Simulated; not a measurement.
# La2Rh4, a composed functional: a self-consistent calculation at fixed positions

Program: an electronic-structure code (development build), plane waves with its own PAW datasets. The cell is a known structure type with other elements put in, then strained and with its atoms displaced. It was generated, and needn't be a real material.

## Input

Lengths are in Å, energies in eV and positions fractional. Keys for the starting density, mixing and convergence are left out.

```yaml
crystal:
  lattice:
    - [0.037521, 3.75128, 3.708322]
    - [3.689016, 0.077576, 3.668267]
    - [3.733935, 3.756145, 0.032657]
  atoms:
    - { symbol: La, position: [0.984217, 0.997977, 0.00466] }
    - { symbol: La, position: [0.227375, 0.245324, 0.263036] }
    - { symbol: Rh, position: [0.61947, 0.61768, 0.641298] }
    - { symbol: Rh, position: [0.12218, 0.644017, 0.623839] }
    - { symbol: Rh, position: [0.638601, 0.61574, 0.104446] }
    - { symbol: Rh, position: [0.628689, 0.109177, 0.648425] }
kpoints:
  mp_grid: { grid: [4, 4, 4], shift: [0.0, 0.0, 0.0] }
magnetization:
  spin_polarized: false
scf:
  occupations: { method: methfessel_paxton, width: 0.1117 }
  lower_state_search: "off"
hamiltonian:
  pseudopotentials: { kind: paw }
  xc: { exchange: { pbe: 0.28, slater: 0.72 }, correlation: pbesol }
basis:
  ecutwfc: 420
```

## Result

- Free energy: -37324.9641 eV per cell, -6220.8273 eV per atom (its zero depends on the PAW datasets)
- Energy extrapolated to zero smearing: -37324.9639 eV per cell
- Valence electrons: 90
- k-points at the start of the run: 36
- Spin: not polarised

Electrons near each atom are the smooth valence density's integral over a sphere (radii in Å: La 1.40, Rh 1.40). The spheres may overlap, only waves up to 11 Å⁻¹ are summed, and the values aren't ionic charges.

| Atom | Electrons |
|---|---|
| La 1 | 8.53 |
| La 2 | 8.52 |
| Rh 3 | 16.60 |
| Rh 4 | 16.62 |
| Rh 5 | 16.63 |
| Rh 6 | 16.65 |

Long-wave Fourier components of the smooth valence density, as the integral over the cell of the density times exp(-iG·r), in electrons:

| h k l | d, Å | Re | Im |
|---|---|---|---|
| 1 1 1 | 4.321 | -13.4 | -11.5 |
| 0 0 1 | 4.270 | -9.43 | 15.7 |
| 1 0 0 | 4.263 | -10.7 | 14.0 |
| 0 1 0 | 4.202 | -11.1 | 13.6 |
| 1 0 1 | 3.714 | -3.82 | 0.25 |
| 0 1 1 | 3.692 | -3.81 | 0.06 |
| 1 1 0 | 3.671 | 1.04 | -0.38 |
| 1 1 2 | 2.648 | 6.23 | -3.71 |
| 2 1 1 | 2.637 | 5.96 | 1.15 |
| 1 0 -1 | 2.606 | 5.91 | 5.41 |
| 1 2 1 | 2.600 | 5.55 | -0.35 |
| 1 -1 0 | 2.590 | 5.89 | -0.98 |
| 0 1 -1 | 2.586 | 5.94 | -0.96 |
| 2 1 2 | 2.262 | 15.0 | -11.8 |

This state isn't known to be the ground state.
